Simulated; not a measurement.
# Zn2H2Br2O2, Hartree-Fock: a self-consistent calculation at fixed positions

Program: an electronic-structure code (development build), plane waves with its own PAW datasets. The cell is a known structure type with other elements put in, at an estimated volume. It was generated, and needn't be a real material.

## Input

Lengths are in Å, energies in eV and positions fractional. Keys for the starting density, mixing and convergence are left out.

```yaml
crystal:
  lattice:
    - [3.495354, 0.0, 0.0]
    - [0.0, 3.495354, 0.0]
    - [0.0, 0.0, 9.719559]
  atoms:
    - { symbol: Zn, position: [0.25, 0.25, 0.8912] }
    - { symbol: Zn, position: [0.75, 0.75, 0.1088] }
    - { symbol: H, position: [0.25, 0.25, 0.3447] }
    - { symbol: H, position: [0.75, 0.75, 0.6553] }
    - { symbol: Br, position: [0.25, 0.25, 0.596] }
    - { symbol: Br, position: [0.75, 0.75, 0.404] }
    - { symbol: O, position: [0.75, 0.25, 0.0] }
    - { symbol: O, position: [0.25, 0.75, 0.0] }
kpoints:
  mp_grid: { grid: [4, 4, 1], shift: [0, 0, 0] }
magnetization:
  spin_polarized: false
scf:
  occupations: { method: gaussian, width: 0.1008 }
hamiltonian:
  pseudopotentials: { kind: paw }
  xc: hf
basis:
  ecutwfc: 420
```

## Result

The hybrid ran on the mesh above. Its free energy and density were then corrected to a 5×5×2 mesh, by adding the change that a PBE run showed between the two meshes.

- Free energy: -13186.6111 eV per cell, -1648.3264 eV per atom (its zero depends on the PAW datasets)
- Valence electrons: 52
- k-points at the start of the run: 6
- Spin: not polarised

Electrons near each atom are the smooth valence density's integral over a sphere (radii in Å: Zn 1.40, H 0.66, Br 1.40, O 0.95). The spheres may overlap, only waves up to 11 Å⁻¹ are summed, and the values aren't ionic charges.

| Atom | Electrons |
|---|---|
| Zn 1 | 11.37 |
| Zn 2 | 11.37 |
| H 3 | 0.28 |
| H 4 | 0.28 |
| Br 5 | 6.06 |
| Br 6 | 6.06 |
| O 7 | 5.78 |
| O 8 | 5.78 |

Long-wave Fourier components of the smooth valence density, as its integral over the cell times exp(-iG·r), in electrons:

| h k l | d, Å | Re | Im |
|---|---|---|---|
| 0 0 1 | 9.720 | 18.1 | 0.00 |
| 0 0 2 | 4.860 | 18.6 | 0.00 |
| 0 1 1 | 3.289 | 14.2 | 0.00 |
| 0 1 -1 | 3.289 | -14.2 | 0.00 |
| 1 0 1 | 3.289 | 14.2 | 0.00 |
| 1 0 -1 | 3.289 | -14.2 | 0.00 |
| 0 0 3 | 3.240 | 4.31 | 0.00 |
| 0 1 2 | 2.838 | 12.0 | 0.00 |
| 0 1 -2 | 2.838 | -12.0 | 0.00 |
| 1 0 2 | 2.838 | 12.0 | 0.00 |
| 1 0 -2 | 2.838 | -12.0 | 0.00 |
| 1 1 0 | 2.472 | -11.4 | 0.00 |
| 1 -1 0 | 2.472 | 11.4 | 0.00 |
| 0 0 4 | 2.430 | -9.36 | 0.00 |

This state isn't known to be the ground state.
